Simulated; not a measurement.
# Se4In3, r2SCAN: a self-consistent calculation at fixed positions

Program: an electronic-structure code (development build), plane waves with its own PAW datasets. The cell is a known structure type with other elements put in, at an estimated volume. It was generated, and needn't be a real material.

## Input

Lengths are in Å, energies in eV and positions fractional. Keys for the starting density, mixing and convergence are left out.

```yaml
crystal:
  lattice:
    - [0.0, 3.964586, 0.0]
    - [6.921597, 0.0, 0.0]
    - [-3.272963, 1.982293, -6.442452]
  atoms:
    - { symbol: Se, position: [0.866, 0.47, 0.268] }
    - { symbol: Se, position: [0.134, 0.53, 0.732] }
    - { symbol: In, position: [0.24, 0.782, 0.52] }
    - { symbol: In, position: [0.76, 0.218, 0.48] }
    - { symbol: Se, position: [0.379, 0.95, 0.242] }
    - { symbol: Se, position: [0.621, 0.05, 0.758] }
    - { symbol: In, position: [0.5, 0.5, 0.0] }
kpoints:
  mp_grid: { grid: [5, 3, 3], shift: [0.5, 0.5, 0.0] }
magnetization:
  spin_polarized: false
scf:
  occupations: { method: fermi_dirac, width: 0.0261 }
  lower_state_search: "off"
hamiltonian:
  pseudopotentials: { kind: paw }
  xc: r2scan
basis:
  ecutwfc: 500
```

## Result

- Free energy: -38752.1039 eV per cell, -5536.0148 eV per atom (its zero depends on the PAW datasets)
- Energy extrapolated to zero smearing: -38752.1019 eV per cell
- Valence electrons: 103
- k-points at the start of the run: 23
- Spin: not polarised

Electrons near each atom are the smooth valence density's integral over a sphere (radii in Å: Se 1.40, In 1.40). The spheres may overlap, only waves up to 11 Å⁻¹ are summed, and the values aren't ionic charges.

| Atom | Electrons |
|---|---|
| Se 1 | 15.02 |
| Se 2 | 15.02 |
| In 3 | 11.34 |
| In 4 | 11.34 |
| Se 5 | 15.05 |
| Se 6 | 15.05 |
| In 7 | 11.35 |

Long-wave Fourier components of the smooth valence density, as its integral over the cell times exp(-iG·r), in electrons:

| h k l | d, Å | Re | Im |
|---|---|---|---|
| 0 0 1 | 6.442 | -12.8 | 0.00 |
| 0 1 0 | 6.171 | -7.47 | 0.00 |
| 0 1 -1 | 6.023 | -11.6 | 0.00 |
| 1 0 0 | 3.789 | -9.24 | 0.00 |
| 1 0 1 | 3.789 | -9.24 | 0.00 |
| 0 1 1 | 3.698 | -7.48 | 0.00 |
| 0 1 -2 | 3.602 | -10.9 | 0.00 |
| 0 2 -1 | 3.459 | 0.41 | 0.00 |
| 1 1 0 | 3.440 | 1.48 | 0.00 |
| 1 -1 1 | 3.440 | 1.49 | 0.00 |
| 0 0 2 | 3.221 | -21.5 | 0.00 |
| 0 2 0 | 3.086 | 32.2 | 0.00 |
| 1 1 1 | 3.053 | -44.5 | 0.00 |
| 1 -1 0 | 3.053 | -44.5 | 0.00 |

This state isn't known to be the ground state.
